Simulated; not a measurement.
# O10RbNb3Sr2, PBE: a self-consistent calculation at fixed positions

Program: an electronic-structure code (development build), plane waves with its own PAW datasets. The cell is strained, with displaced atoms. It was generated, and needn't be a real material.

## Input

Lengths are in Å, energies in eV and positions fractional. Keys for the starting density, mixing and convergence are left out.

```yaml
crystal:
  lattice:
    - [3.94799738, 0.0269728, 0.01148059]
    - [0.0269728, 3.93628517, 0.00486614]
    - [0.0450185, 0.01908146, 15.33662633]
  atoms:
    - { symbol: O, position: [0.99726981, 0.49957238, 0.26366524] }
    - { symbol: O, position: [0.50601504, 0.99907747, 0.26567311] }
    - { symbol: O, position: [0.99286187, 0.4952763, 0.73586725] }
    - { symbol: O, position: [0.50438723, 0.99857141, 0.73528409] }
    - { symbol: O, position: [1.302e-05, 0.0012487, 0.4009555] }
    - { symbol: O, position: [0.00157043, 0.99678965, 0.60081479] }
    - { symbol: Rb, position: [0.49945257, 0.4987027, 0.50055328] }
    - { symbol: O, position: [0.99838358, 0.49654518, 0.99924728] }
    - { symbol: O, position: [0.4970815, 0.00355837, 0.99927593] }
    - { symbol: Nb, position: [0.00104112, 0.99873645, 0.99897473] }
    - { symbol: Nb, position: [0.99972861, 0.9964385, 0.2889022] }
    - { symbol: Nb, position: [0.00099631, 0.00110353, 0.71106698] }
    - { symbol: Sr, position: [0.49916515, 0.49956069, 0.14568447] }
    - { symbol: Sr, position: [0.49980647, 0.49757154, 0.85410845] }
    - { symbol: O, position: [0.0003619, 0.0016794, 0.12928372] }
    - { symbol: O, position: [0.00083949, 0.99849571, 0.8717305] }
kpoints:
  mp_grid: { grid: [5, 5, 2], shift: [0.0, 0.5, 0.0] }
magnetization:
  spin_polarized: false
scf:
  occupations: { method: cold, width: 0.032 }
  lower_state_search: "off"
hamiltonian:
  pseudopotentials: { kind: paw }
  xc: pbe
basis:
  ecutwfc: 420
```

## Result

- Free energy: -29706.8517 eV per cell, -1856.6782 eV per atom (its zero depends on the PAW datasets)
- Energy extrapolated to zero smearing: -29706.8517 eV per cell
- Valence electrons: 128
- k-points at the start of the run: 26
- Spin: not polarised

Electrons near each atom are the smooth valence density's integral over a sphere (radii in Å: O 0.95, Rb 1.40, Nb 1.40, Sr 1.40). The spheres may overlap, only waves up to 11 Å⁻¹ are summed, and the values aren't ionic charges.

| Atom | Electrons |
|---|---|
| O 1 | 5.77 |
| O 2 | 5.76 |
| O 3 | 5.77 |
| O 4 | 5.76 |
| O 5 | 5.78 |
| O 6 | 5.81 |
| Rb 7 | 7.44 |
| O 8 | 5.80 |
| O 9 | 5.79 |
| Nb 10 | 12.20 |
| Nb 11 | 12.35 |
| Nb 12 | 12.46 |
| Sr 13 | 8.02 |
| Sr 14 | 8.03 |
| O 15 | 5.69 |
| O 16 | 5.71 |

Long-wave Fourier components of the smooth valence density, as its integral over the cell times exp(-iG·r), in electrons:

| h k l | d, Å | Re | Im |
|---|---|---|---|
| 0 0 1 | 15.336 | 17.8 | 0.19 |
| 0 0 2 | 7.668 | -13.7 | 0.19 |
| 0 0 3 | 5.112 | 15.1 | 0.37 |
| 1 0 0 | 3.948 | 28.4 | 0.38 |
| 0 1 0 | 3.936 | 28.4 | -0.23 |
| 0 0 4 | 3.834 | 23.3 | 0.58 |
| 1 0 1 | 3.828 | 1.30 | -0.10 |
| 1 0 -1 | 3.818 | 1.30 | -0.18 |
| 0 1 1 | 3.815 | 1.39 | -0.20 |
| 0 1 -1 | 3.810 | 0.86 | -0.32 |
| 1 0 2 | 3.518 | -5.47 | -0.70 |
| 0 1 2 | 3.505 | -5.35 | 0.02 |
| 1 0 -2 | 3.502 | -5.32 | -0.73 |
| 0 1 -2 | 3.498 | -5.29 | -0.36 |

This state isn't known to be the ground state.
